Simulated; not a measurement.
# Zn4Ge4Y4, PBE: a self-consistent calculation at fixed positions

Program: an electronic-structure code (development build), plane waves with its own PAW datasets. The cell is a known structure type with other elements put in, then strained and with its atoms displaced. It was generated, and needn't be a real material.

## Input

Lengths are in Å, energies in eV and positions fractional. Keys for the starting density, mixing and convergence are left out.

```yaml
crystal:
  lattice:
    - [7.172825, -0.098499, -0.302762]
    - [-0.057438, 4.213493, -0.042091]
    - [-0.35121, -0.083731, 8.574864]
  atoms:
    - { symbol: Zn, position: [0.145071, 0.304216, 0.057088] }
    - { symbol: Zn, position: [0.331806, 0.803402, 0.51427] }
    - { symbol: Zn, position: [0.658296, 0.223729, 0.429503] }
    - { symbol: Zn, position: [0.846952, 0.718608, 0.971799] }
    - { symbol: Ge, position: [0.275582, 0.199491, 0.405385] }
    - { symbol: Ge, position: [0.206033, 0.691333, 0.855698] }
    - { symbol: Ge, position: [0.81109, 0.279649, 0.161329] }
    - { symbol: Ge, position: [0.702091, 0.835547, 0.617778] }
    - { symbol: "Y", position: [0.079549, 0.278326, 0.679204] }
    - { symbol: "Y", position: [0.455655, 0.764674, 0.189391] }
    - { symbol: "Y", position: [0.50253, 0.194225, 0.83926] }
    - { symbol: "Y", position: [0.985723, 0.746773, 0.330345] }
kpoints:
  mp_grid: { grid: [3, 4, 2], shift: [0.0, 0.5, 0.5] }
magnetization:
  spin_polarized: false
scf:
  occupations: { method: fermi_dirac }
  lower_state_search: "off"
hamiltonian:
  pseudopotentials: { kind: paw }
  xc: pbe
basis:
  ecutwfc: 420
```

## Result

- Free energy: -45852.7539 eV per cell, -3821.0628 eV per atom (its zero depends on the PAW datasets)
- Energy extrapolated to zero smearing: -45852.6547 eV per cell
- Valence electrons: 148
- k-points at the start of the run: 12
- Spin: not polarised

Electrons near each atom are the smooth valence density's integral over a sphere (radii in Å: Zn 1.40, Ge 1.40, Y 1.40). The spheres may overlap, only waves up to 11 Å⁻¹ are summed, and the values aren't ionic charges.

| Atom | Electrons |
|---|---|
| Zn 1 | 11.26 |
| Zn 2 | 11.84 |
| Zn 3 | 11.31 |
| Zn 4 | 11.10 |
| Ge 5 | 13.49 |
| Ge 6 | 13.21 |
| Ge 7 | 13.08 |
| Ge 8 | 12.90 |
| Y 9 | 9.07 |
| Y 10 | 8.82 |
| Y 11 | 8.81 |
| Y 12 | 8.98 |

Long-wave Fourier components of the smooth valence density, as its integral over the cell times exp(-iG·r), in electrons:

| h k l | d, Å | Re | Im |
|---|---|---|---|
| 0 0 1 | 8.551 | -5.47 | -5.66 |
| 1 0 0 | 7.152 | 3.34 | -7.01 |
| 1 0 -1 | 5.726 | 9.87 | 4.72 |
| 1 0 1 | 5.274 | 22.9 | 0.44 |
| 0 0 2 | 4.276 | 13.3 | 4.90 |
| 0 1 0 | 4.212 | 4.53 | -1.11 |
| 1 0 -2 | 3.813 | -21.9 | 1.30 |
| 0 1 -1 | 3.811 | -1.95 | 0.09 |
| 0 1 1 | 3.746 | -33.6 | 2.61 |
| 1 -1 0 | 3.675 | -12.9 | 4.89 |
| 1 1 0 | 3.585 | -13.3 | 2.74 |
| 2 0 0 | 3.576 | -28.6 | -2.76 |
| 1 0 2 | 3.542 | 18.1 | -8.05 |
| 1 -1 -1 | 3.407 | 4.78 | -1.82 |

This state isn't known to be the ground state.
